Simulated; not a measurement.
# SbP2F8Cs, r2SCAN: a self-consistent calculation at fixed positions

Program: an electronic-structure code (development build), plane waves with its own PAW datasets. The cell is a known structure type with other elements put in, at an estimated volume. It was generated, and needn't be a real material.

## Input

Lengths are in Å, energies in eV and positions fractional. Keys for the starting density, mixing and convergence are left out.

```yaml
crystal:
  lattice:
    - [4.981476, 0.0, 0.0]
    - [-2.490738, 4.314089, 0.0]
    - [0.0, 0.0, 9.525991]
  atoms:
    - { symbol: Sb, position: [0.0, 0.0, 0.5] }
    - { symbol: P, position: [0.33333, 0.66667, 0.6881] }
    - { symbol: P, position: [0.66667, 0.33333, 0.3119] }
    - { symbol: F, position: [0.33333, 0.66667, 0.848] }
    - { symbol: F, position: [0.66667, 0.33333, 0.152] }
    - { symbol: F, position: [0.351, 0.056, 0.3754] }
    - { symbol: F, position: [0.944, 0.295, 0.3754] }
    - { symbol: F, position: [0.705, 0.649, 0.3754] }
    - { symbol: F, position: [0.649, 0.944, 0.6246] }
    - { symbol: F, position: [0.056, 0.705, 0.6246] }
    - { symbol: F, position: [0.295, 0.351, 0.6246] }
    - { symbol: Cs, position: [0.0, 0.0, 0.0] }
kpoints:
  mp_grid: { grid: [4, 4, 2], shift: [0.0, 0.0, 0.5] }
magnetization:
  spin_polarized: false
scf:
  occupations: { method: cold, width: 0.059 }
  lower_state_search: "off"
hamiltonian:
  pseudopotentials: { kind: paw }
  xc: r2scan
basis:
  ecutwfc: 500
```

## Result

- Free energy: -20162.2599 eV per cell, -1680.1883 eV per atom (its zero depends on the PAW datasets)
- Energy extrapolated to zero smearing: -20162.2596 eV per cell
- Valence electrons: 90
- k-points at the start of the run: 6
- Spin: not polarised

Electrons near each atom are the smooth valence density's integral over a sphere (radii in Å: Sb 1.40, P 1.39, F 0.96, Cs 1.40). The spheres may overlap, only waves up to 11 Å⁻¹ are summed, and the values aren't ionic charges.

| Atom | Electrons |
|---|---|
| Sb 1 | 13.92 |
| P 2 | 9.36 |
| P 3 | 9.36 |
| F 4 | 6.90 |
| F 5 | 6.90 |
| F 6 | 6.93 |
| F 7 | 6.93 |
| F 8 | 6.93 |
| F 9 | 6.93 |
| F 10 | 6.93 |
| F 11 | 6.93 |
| Cs 12 | 6.69 |

Long-wave Fourier components of the smooth valence density, as its integral over the cell times exp(-iG·r), in electrons:

| h k l | d, Å | Re | Im |
|---|---|---|---|
| 0 0 1 | 9.526 | -30.5 | 0.00 |
| 0 0 2 | 4.763 | 8.64 | 0.00 |
| 0 1 0 | 4.314 | 7.99 | 0.00 |
| 1 0 0 | 4.314 | 7.99 | 0.00 |
| 1 -1 0 | 4.314 | 7.99 | 0.00 |
| 0 1 1 | 3.930 | -25.8 | 0.00 |
| 0 1 -1 | 3.930 | 7.38 | 0.00 |
| 1 0 1 | 3.930 | 7.38 | 0.00 |
| 1 0 -1 | 3.930 | -25.8 | 0.00 |
| 1 -1 1 | 3.930 | -25.8 | 0.00 |
| 1 -1 -1 | 3.930 | 7.38 | 0.00 |
| 0 1 2 | 3.197 | 14.5 | 0.00 |
| 0 1 -2 | 3.197 | 17.4 | 0.00 |
| 1 0 2 | 3.197 | 17.4 | 0.00 |

This state isn't known to be the ground state.
